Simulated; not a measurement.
# ZnAl2Se4Ga, a composed functional: a self-consistent calculation at fixed positions

Program: an electronic-structure code (development build), plane waves with its own PAW datasets. The cell is a crystal's, with a point defect. It was generated, and needn't be a real material.

## Input

Lengths are in Å, energies in eV and positions fractional. Keys for the starting density, mixing and convergence are left out.

```yaml
crystal:
  lattice:
    - [0.054501, 5.792397, -0.013979]
    - [5.680669, 0.054501, 0.031638]
    - [2.836252, 2.937294, -5.768863]
  atoms:
    - { symbol: Zn, position: [0.004905, 0.010973, 0.986454] }
    - { symbol: Al, position: [0.74736, 0.256971, 0.503903] }
    - { symbol: Se, position: [0.38381, 0.39771, 0.738044] }
    - { symbol: Se, position: [0.625561, 0.109819, 0.259218] }
    - { symbol: Se, position: [0.87928, 0.862108, 0.729028] }
    - { symbol: Se, position: [0.132469, 0.618873, 0.259573] }
    - { symbol: Al, position: [0.507178, 0.502674, 0.986869] }
    - { symbol: Ga, position: [0.229696, 0.067214, 0.2102] }
kpoints:
  mp_grid: { grid: [4, 4, 3], shift: [0.0, 0.0, 0.0] }
magnetization:
  spin_polarized: false
scf:
  occupations: { method: methfessel_paxton, width: 0.0505 }
  lower_state_search: "off"
hamiltonian:
  pseudopotentials: { kind: paw }
  xc: { exchange: { slater: 0.61, b88: 0.39 }, correlation: pbe }
basis:
  ecutwfc: 420
```

## Result

- Free energy: -29601.5988 eV per cell, -3700.1998 eV per atom (its zero depends on the PAW datasets)
- Energy extrapolated to zero smearing: -29601.5986 eV per cell
- Valence electrons: 95
- k-points at the start of the run: 26
- Spin: not polarised

Electrons near each atom are the smooth valence density's integral over a sphere (radii in Å: Zn 1.40, Al 1.40, Se 1.40, Ga 1.40). The spheres may overlap, only waves up to 11 Å⁻¹ are summed, and the values aren't ionic charges.

| Atom | Electrons |
|---|---|
| Zn 1 | 11.24 |
| Al 2 | 2.06 |
| Se 3 | 15.05 |
| Se 4 | 15.06 |
| Se 5 | 15.01 |
| Se 6 | 15.07 |
| Al 7 | 2.19 |
| Ga 8 | 12.17 |

Long-wave Fourier components of the smooth valence density, as its integral over the cell times exp(-iG·r), in electrons:

| h k l | d, Å | Re | Im |
|---|---|---|---|
| 0 0 1 | 5.777 | 8.85 | -10.2 |
| 1 0 1 | 5.188 | -2.92 | -5.70 |
| 1 0 0 | 5.167 | 9.48 | -9.92 |
| 0 1 0 | 5.120 | 17.3 | -4.07 |
| 0 1 1 | 5.075 | 4.90 | -12.9 |
| 1 1 1 | 4.094 | -0.62 | -0.79 |
| 1 -1 0 | 4.017 | 15.1 | -6.42 |
| 1 1 0 | 3.348 | 8.03 | 36.1 |
| 1 1 2 | 3.333 | 9.52 | -35.6 |
| 1 -1 1 | 3.316 | 4.83 | 39.9 |
| 1 -1 -1 | 3.281 | 15.7 | -43.2 |
| 1 0 2 | 3.215 | 4.20 | 8.62 |
| 0 1 -1 | 3.204 | 15.0 | 8.00 |
| 1 0 -1 | 3.200 | 17.5 | -3.05 |

This state isn't known to be the ground state.
